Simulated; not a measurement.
# Ag8Sb8, PBE: a self-consistent calculation at fixed positions

Program: an electronic-structure code (development build), plane waves with its own PAW datasets. The cell is a known structure type with other elements put in, then strained and with its atoms displaced. It was generated, and needn't be a real material.

## Input

Lengths are in Å, energies in eV and positions fractional. Keys for the starting density, mixing and convergence are left out.

```yaml
crystal:
  lattice:
    - [6.244898, -0.099472, -0.234614]
    - [-0.126865, 8.205178, -0.064757]
    - [-0.309121, -0.066899, 8.183614]
  atoms:
    - { symbol: Ag, position: [0.478015, 0.105567, 0.920652] }
    - { symbol: Ag, position: [0.062205, 0.853622, 0.352822] }
    - { symbol: Ag, position: [0.947124, 0.372209, 0.148417] }
    - { symbol: Ag, position: [0.521599, 0.613139, 0.62968] }
    - { symbol: Ag, position: [0.566642, 0.885596, 0.123159] }
    - { symbol: Ag, position: [0.007096, 0.098689, 0.645739] }
    - { symbol: Ag, position: [0.082677, 0.627735, 0.916052] }
    - { symbol: Ag, position: [0.47907, 0.37809, 0.373729] }
    - { symbol: Sb, position: [0.101642, 0.056925, 0.124517] }
    - { symbol: Sb, position: [0.423846, 0.904549, 0.626614] }
    - { symbol: Sb, position: [0.634652, 0.466006, 0.849596] }
    - { symbol: Sb, position: [0.845574, 0.558357, 0.417961] }
    - { symbol: Sb, position: [0.9121, 0.980029, 0.906521] }
    - { symbol: Sb, position: [0.621071, 0.088735, 0.402369] }
    - { symbol: Sb, position: [0.402853, 0.566183, 0.087627] }
    - { symbol: Sb, position: [0.103571, 0.405199, 0.598581] }
kpoints:
  mp_grid: { grid: [3, 3, 3], shift: [0.5, 0.0, 0.5] }
magnetization:
  spin_polarized: false
scf:
  occupations: { method: fermi_dirac }
  lower_state_search: "off"
hamiltonian:
  pseudopotentials: { kind: paw }
  xc: pbe
basis:
  ecutwfc: 420
```

## Result

- Free energy: -112590.0126 eV per cell, -7036.8758 eV per atom (its zero depends on the PAW datasets)
- Energy extrapolated to zero smearing: -112589.8808 eV per cell
- Valence electrons: 272
- k-points at the start of the run: 14
- Spin: not polarised

Electrons near each atom are the smooth valence density's integral over a sphere (radii in Å: Ag 1.40, Sb 1.40). The spheres may overlap, only waves up to 11 Å⁻¹ are summed, and the values aren't ionic charges.

| Atom | Electrons |
|---|---|
| Ag 1 | 18.02 |
| Ag 2 | 18.03 |
| Ag 3 | 17.96 |
| Ag 4 | 18.46 |
| Ag 5 | 18.08 |
| Ag 6 | 18.17 |
| Ag 7 | 18.08 |
| Ag 8 | 18.14 |
| Sb 9 | 13.63 |
| Sb 10 | 13.15 |
| Sb 11 | 13.32 |
| Sb 12 | 13.27 |
| Sb 13 | 13.64 |
| Sb 14 | 13.11 |
| Sb 15 | 13.25 |
| Sb 16 | 13.20 |

Long-wave Fourier components of the smooth valence density, as its integral over the cell times exp(-iG·r), in electrons:

| h k l | d, Å | Re | Im |
|---|---|---|---|
| 0 1 0 | 8.201 | 0.97 | 1.11 |
| 0 0 1 | 8.165 | 5.05 | -4.16 |
| 1 0 0 | 6.229 | -3.61 | 1.63 |
| 0 1 -1 | 5.839 | 13.6 | 5.19 |
| 0 1 1 | 5.735 | 8.09 | 2.64 |
| 1 0 -1 | 5.144 | -1.71 | 1.81 |
| 1 -1 0 | 5.040 | 0.62 | 3.32 |
| 1 1 0 | 4.885 | 13.9 | -9.33 |
| 1 0 1 | 4.781 | 7.89 | -7.60 |
| 1 -1 -1 | 4.388 | -4.89 | -0.18 |
| 1 1 -1 | 4.328 | -19.7 | 4.07 |
| 1 -1 1 | 4.195 | -27.5 | 14.9 |
| 0 2 0 | 4.101 | 65.5 | -4.04 |
| 0 0 2 | 4.083 | 20.8 | -5.57 |

This state isn't known to be the ground state.
